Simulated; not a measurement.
# K2NaGaF6, PBE: a self-consistent calculation at fixed positions

Program: an electronic-structure code (development build), plane waves with its own PAW datasets. The cell is a crystal's, with a point defect. It was generated, and needn't be a real material.

## Input

Lengths are in Å, energies in eV and positions fractional. Keys for the starting density, mixing and convergence are left out.

```yaml
crystal:
  lattice:
    - [-0.059291, 4.256535, 4.297374]
    - [4.23273, -0.01424, 4.252323]
    - [4.237608, 4.216362, -0.019117]
  atoms:
    - { symbol: K, position: [0.242701, 0.269715, 0.261992] }
    - { symbol: Na, position: [0.769178, 0.768871, 0.738204] }
    - { symbol: K, position: [0.00762, 0.98909, 0.041984] }
    - { symbol: Ga, position: [0.503932, 0.504352, 0.508588] }
    - { symbol: F, position: [0.680389, 0.292794, 0.300169] }
    - { symbol: F, position: [0.300978, 0.71907, 0.263213] }
    - { symbol: F, position: [0.276153, 0.742025, 0.701649] }
    - { symbol: F, position: [0.71349, 0.290037, 0.674451] }
    - { symbol: F, position: [0.299753, 0.303052, 0.691887] }
    - { symbol: F, position: [0.715826, 0.743249, 0.281341] }
kpoints:
  mp_grid: { grid: [4, 4, 4], shift: [0.5, 0.5, 0.5] }
magnetization:
  spin_polarized: false
scf:
  occupations: { method: fermi_dirac }
  lower_state_search: "off"
hamiltonian:
  pseudopotentials: { kind: paw }
  xc: pbe
basis:
  ecutwfc: 420
```

## Result

- Free energy: -13203.4607 eV per cell, -1320.3461 eV per atom (its zero depends on the PAW datasets)
- Energy extrapolated to zero smearing: -13203.4607 eV per cell
- Valence electrons: 82
- k-points at the start of the run: 32
- Spin: not polarised

Electrons near each atom are the smooth valence density's integral over a sphere (radii in Å: K 1.40, Na 1.40, Ga 1.40, F 0.96). The spheres may overlap, only waves up to 11 Å⁻¹ are summed, and the values aren't ionic charges.

| Atom | Electrons |
|---|---|
| K 1 | 7.82 |
| Na 2 | 8.06 |
| K 3 | 8.04 |
| Ga 4 | 15.05 |
| F 5 | 6.79 |
| F 6 | 6.76 |
| F 7 | 6.74 |
| F 8 | 6.89 |
| F 9 | 6.80 |
| F 10 | 6.73 |

Long-wave Fourier components of the smooth valence density, as its integral over the cell times exp(-iG·r), in electrons:

| h k l | d, Å | Re | Im |
|---|---|---|---|
| 1 0 0 | 4.979 | -13.4 | 0.38 |
| 0 0 1 | 4.917 | -16.3 | -1.54 |
| 0 1 0 | 4.910 | -11.1 | 2.19 |
| 1 1 1 | 4.888 | -12.8 | -1.60 |
| 1 1 0 | 4.284 | 17.2 | 3.47 |
| 0 1 1 | 4.264 | 16.9 | 2.15 |
| 1 0 1 | 4.243 | 17.3 | -1.75 |
| 1 0 -1 | 3.045 | 17.9 | -2.02 |
| 1 -1 0 | 3.027 | 17.3 | -0.90 |
| 2 1 1 | 3.024 | 17.0 | -2.41 |
| 0 1 -1 | 3.006 | 17.1 | 3.66 |
| 1 2 1 | 3.000 | 15.6 | -0.76 |
| 1 1 2 | 2.989 | 17.3 | -8.93 |
| 2 1 0 | 2.598 | -7.00 | -2.85 |

This state isn't known to be the ground state.
